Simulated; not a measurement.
# KFH2, LDA: a self-consistent calculation at fixed positions

Program: an electronic-structure code (development build), plane waves with its own PAW datasets. The system is an isolated atom, molecule or cluster in a periodic box.

## Input

Lengths are in Å, energies in eV and positions fractional. Keys for the starting density, mixing and convergence are left out.

```yaml
crystal:
  lattice:
    - [9.80027, 0.0, 0.0]
    - [0.0, 12.669617, 0.0]
    - [0.0, 0.0, 12.895028]
  atoms:
    - { symbol: K, position: [0.501565678, 0.532106807, 0.492134136] }
    - { symbol: F, position: [0.551984358, 0.653448538, 0.340493576] }
    - { symbol: H, position: [0.448015642, 0.346551462, 0.465260994] }
    - { symbol: H, position: [0.520560182, 0.604192195, 0.659506424] }
kpoints:
  mp_grid: { grid: [1, 1, 1], shift: [0.0, 0.0, 0.0] }
magnetization:
  spin_polarized: false
scf:
  occupations: { method: gaussian, width: 0.0805 }
  lower_state_search: "off"
hamiltonian:
  pseudopotentials: { kind: paw }
  xc: lda
basis:
  ecutwfc: 420
```

## Result

- Free energy: -2314.9375 eV per cell, -578.7344 eV per atom (its zero depends on the PAW datasets)
- Energy extrapolated to zero smearing: -2314.9010 eV per cell
- Valence electrons: 18
- k-points at the start of the run: 1
- Spin: not polarised

Electrons near each atom are the smooth valence density's integral over a sphere (radii in Å: K 1.40, F 0.96, H 0.66). The spheres may overlap, only waves up to 11 Å⁻¹ are summed, and the values aren't ionic charges.

| Atom | Electrons |
|---|---|
| K 1 | 7.83 |
| F 2 | 6.50 |
| H 3 | 0.45 |
| H 4 | 0.45 |

Long-wave Fourier components of the smooth valence density, as its integral over the cell times exp(-iG·r), in electrons:

| h k l | d, Å | Re | Im |
|---|---|---|---|
| 0 0 1 | 12.895 | -13.6 | -5.93 |
| 0 1 0 | 12.670 | -13.5 | 7.43 |
| 1 0 0 | 9.800 | -16.8 | 2.21 |
| 0 1 1 | 9.037 | 15.3 | -0.99 |
| 0 1 -1 | 9.037 | 6.47 | -7.56 |
| 1 0 1 | 7.803 | 14.5 | 4.37 |
| 1 0 -1 | 7.803 | 11.0 | -6.51 |
| 1 1 0 | 7.752 | 10.4 | -8.20 |
| 1 -1 0 | 7.752 | 14.9 | 5.61 |
| 1 1 1 | 6.644 | -13.9 | 3.18 |
| 1 1 -1 | 6.644 | -3.94 | 6.12 |
| 1 -1 1 | 6.644 | -8.48 | -7.94 |
| 1 -1 -1 | 6.644 | -14.6 | 1.19 |
| 0 0 2 | 6.447 | 4.87 | 6.56 |

This state isn't known to be the ground state.
